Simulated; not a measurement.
# SnNiPr, PBE: a self-consistent calculation at fixed positions

Program: an electronic-structure code (development build), plane waves with its own PAW datasets. The cell is a known structure type with other elements put in, at an estimated volume. It was generated, and needn't be a real material.

## Input

Lengths are in Å, energies in eV and positions fractional. Keys for the starting density, mixing and convergence are left out.

```yaml
crystal:
  lattice:
    - [0.0, 3.317115, 3.317115]
    - [3.317115, 0.0, 3.317115]
    - [3.317115, 3.317115, 0.0]
  atoms:
    - { symbol: Sn, position: [0.0, 0.0, 0.0] }
    - { symbol: Ni, position: [0.25, 0.25, 0.25] }
    - { symbol: Pr, position: [0.5, 0.5, 0.5] }
kpoints:
  mp_grid: { grid: [5, 5, 5], shift: [0.0, 0.0, 0.0] }
magnetization:
  spin_polarized: false
scf:
  occupations: { method: fermi_dirac }
  lower_state_search: "off"
hamiltonian:
  pseudopotentials: { kind: paw }
  xc: pbe
basis:
  ecutwfc: 420
```

## Result

- Free energy: -18799.7881 eV per cell, -6266.5960 eV per atom (its zero depends on the PAW datasets)
- Energy extrapolated to zero smearing: -18799.5932 eV per cell
- Valence electrons: 45
- k-points at the start of the run: 10
- Spin: not polarised

Electrons near each atom are the smooth valence density's integral over a sphere (radii in Å: Sn 1.40, Ni 1.38, Pr 1.40). The spheres may overlap, only waves up to 11 Å⁻¹ are summed, and the values aren't ionic charges.

| Atom | Electrons |
|---|---|
| Sn 1 | 12.26 |
| Ni 2 | 17.55 |
| Pr 3 | 10.41 |

Long-wave Fourier components of the smooth valence density, as the integral over the cell of the density times exp(-iG·r), in electrons:

| h k l | d, Å | Re | Im |
|---|---|---|---|
| 0 0 1 | 3.830 | 2.35 | -15.1 |
| 0 1 0 | 3.830 | 2.35 | -15.1 |
| 1 0 0 | 3.830 | 2.35 | -15.1 |
| 1 1 1 | 3.830 | 2.35 | 15.1 |
| 0 1 1 | 3.317 | 0.94 | 0.00 |
| 1 0 1 | 3.317 | 0.94 | 0.00 |
| 1 1 0 | 3.317 | 0.94 | 0.00 |
| 1 2 1 | 2.346 | 21.7 | 0.00 |
| 2 1 1 | 2.346 | 21.7 | 0.00 |
| 0 1 -1 | 2.346 | 21.7 | 0.00 |
| 1 0 -1 | 2.346 | 21.7 | 0.00 |
| 1 1 2 | 2.346 | 21.7 | 0.00 |
| 1 -1 0 | 2.346 | 21.7 | 0.00 |
| 0 1 2 | 2.000 | 2.78 | 10.4 |

This state isn't known to be the ground state. Spin polarisation was switched off, and a magnetic state may lie much lower.
